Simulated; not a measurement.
# TeRb2Cl6, a composed functional: a self-consistent calculation at fixed positions

Program: an electronic-structure code (development build), plane waves with its own PAW datasets. The cell matches entry 1010190 of the Crystallography Open Database, at 1.024 times its volume per atom.

## Input

Lengths are in Å, energies in eV and positions fractional. Keys for the starting density, mixing and convergence are left out.

```yaml
crystal:
  lattice:
    - [0.0, 5.15637376, 5.15637376]
    - [5.15637376, 0.0, 5.15637376]
    - [5.15637376, 5.15637376, 0.0]
  atoms:
    - { symbol: Te, position: [0.0, 0.0, 0.0] }
    - { symbol: Rb, position: [0.25, 0.25, 0.25] }
    - { symbol: Rb, position: [0.75, 0.75, 0.75] }
    - { symbol: Cl, position: [0.755, 0.245, 0.245] }
    - { symbol: Cl, position: [0.245, 0.755, 0.245] }
    - { symbol: Cl, position: [0.245, 0.755, 0.755] }
    - { symbol: Cl, position: [0.755, 0.245, 0.755] }
    - { symbol: Cl, position: [0.245, 0.245, 0.755] }
    - { symbol: Cl, position: [0.755, 0.755, 0.245] }
kpoints:
  mp_grid: { grid: [3, 3, 3], shift: [0.0, 0.0, 0.0] }
magnetization:
  spin_polarized: false
scf:
  occupations: { method: fermi_dirac }
  lower_state_search: "off"
hamiltonian:
  pseudopotentials: { kind: paw }
  xc:
    exchange: { pbe: { weight: 1.0, kappa: 1.031, mu: 0.1367 } }
    correlation: pbesol
basis:
  ecutwfc: 420
```

## Result

- Free energy: -19767.9871 eV per cell, -2196.4430 eV per atom (its zero depends on the PAW datasets)
- Energy extrapolated to zero smearing: -19767.9871 eV per cell
- Valence electrons: 76
- k-points at the start of the run: 4
- Spin: not polarised

Electrons near each atom are the smooth valence density's integral over a sphere (radii in Å: Te 1.40, Rb 1.40, Cl 1.28). The spheres may overlap, only waves up to 11 Å⁻¹ are summed, and the values aren't ionic charges.

| Atom | Electrons |
|---|---|
| Te 1 | 13.90 |
| Rb 2 | 7.43 |
| Rb 3 | 7.43 |
| Cl 4 | 6.19 |
| Cl 5 | 6.19 |
| Cl 6 | 6.19 |
| Cl 7 | 6.19 |
| Cl 8 | 6.19 |
| Cl 9 | 6.19 |

Long-wave Fourier components of the smooth valence density, as its integral over the cell times exp(-iG·r), in electrons:

| h k l | d, Å | Re | Im |
|---|---|---|---|
| 0 0 1 | 5.954 | 14.5 | 0.00 |
| 0 1 0 | 5.954 | 14.5 | 0.00 |
| 1 0 0 | 5.954 | 14.5 | 0.00 |
| 1 1 1 | 5.954 | 14.5 | 0.00 |
| 0 1 1 | 5.156 | 10.8 | 0.00 |
| 1 0 1 | 5.156 | 10.8 | 0.00 |
| 1 1 0 | 5.156 | 10.8 | 0.00 |
| 0 1 -1 | 3.646 | 12.0 | 0.00 |
| 1 0 -1 | 3.646 | 12.0 | 0.00 |
| 1 1 2 | 3.646 | 12.0 | 0.00 |
| 1 2 1 | 3.646 | 12.0 | 0.00 |
| 1 -1 0 | 3.646 | 12.0 | 0.00 |
| 2 1 1 | 3.646 | 12.0 | 0.00 |
| 0 1 2 | 3.109 | 9.23 | 0.00 |

This state isn't known to be the ground state.
